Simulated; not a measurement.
# MgSnIn5Y, r2SCAN: a self-consistent calculation at fixed positions

Program: an electronic-structure code (development build), plane waves with its own PAW datasets. The cell is a stack of two films. It was generated, and needn't be a real material.

## Input

Lengths are in Å, energies in eV and positions fractional. Keys for the starting density, mixing and convergence are left out.

```yaml
crystal:
  lattice:
    - [4.778367, 0.084758, 0.006436]
    - [0.084758, 4.820244, -0.018359]
    - [0.012324, -0.035155, 9.240055]
  atoms:
    - { symbol: Mg, position: [0.633804, 0.337048, 0.281361] }
    - { symbol: Sn, position: [0.108611, 0.828298, 0.29638] }
    - { symbol: In, position: [0.634685, 0.821704, 0.11955] }
    - { symbol: In, position: [0.120071, 0.279524, 0.085545] }
    - { symbol: In, position: [0.373429, 0.47515, 0.58606] }
    - { symbol: In, position: [0.882495, 0.974981, 0.567913] }
    - { symbol: In, position: [0.862427, 0.512875, 0.80865] }
    - { symbol: "Y", position: [0.354358, 0.95892, 0.833072] }
kpoints:
  mp_grid: { grid: [4, 4, 2], shift: [0.5, 0.5, 0.5] }
magnetization:
  spin_polarized: false
scf:
  occupations: { method: methfessel_paxton, width: 0.0552 }
  lower_state_search: "off"
hamiltonian:
  pseudopotentials: { kind: paw }
  xc: r2scan
basis:
  ecutwfc: 500
```

## Result

- Free energy: -39884.1040 eV per cell, -4985.5130 eV per atom (its zero depends on the PAW datasets)
- Energy extrapolated to zero smearing: -39884.1036 eV per cell
- Valence electrons: 100
- k-points at the start of the run: 16
- Spin: not polarised

Electrons near each atom are the smooth valence density's integral over a sphere (radii in Å: Mg 1.40, Sn 1.40, In 1.40, Y 1.40). The spheres may overlap, only waves up to 11 Å⁻¹ are summed, and the values aren't ionic charges.

| Atom | Electrons |
|---|---|
| Mg 1 | 8.87 |
| Sn 2 | 12.29 |
| In 3 | 11.60 |
| In 4 | 11.52 |
| In 5 | 11.41 |
| In 6 | 11.42 |
| In 7 | 11.45 |
| Y 8 | 8.81 |

Long-wave Fourier components of the smooth valence density, as its integral over the cell times exp(-iG·r), in electrons:

| h k l | d, Å | Re | Im |
|---|---|---|---|
| 0 0 1 | 9.240 | 1.57 | -5.07 |
| 0 1 0 | 4.818 | 0.77 | 4.54 |
| 1 0 0 | 4.776 | 5.81 | 1.16 |
| 0 0 2 | 4.620 | -11.1 | -12.9 |
| 0 1 -1 | 4.285 | -0.45 | 4.48 |
| 0 1 1 | 4.259 | 1.32 | -8.46 |
| 1 0 1 | 4.248 | -0.43 | 0.07 |
| 1 0 -1 | 4.238 | -0.66 | 0.29 |
| 1 1 0 | 3.453 | 2.63 | -0.50 |
| 0 1 -2 | 3.347 | 7.99 | -4.10 |
| 1 -1 0 | 3.333 | 8.02 | -1.92 |
| 1 0 2 | 3.325 | 1.16 | -0.95 |
| 0 1 2 | 3.322 | 0.90 | -6.15 |
| 1 0 -2 | 3.316 | -0.64 | -7.31 |

This state isn't known to be the ground state.
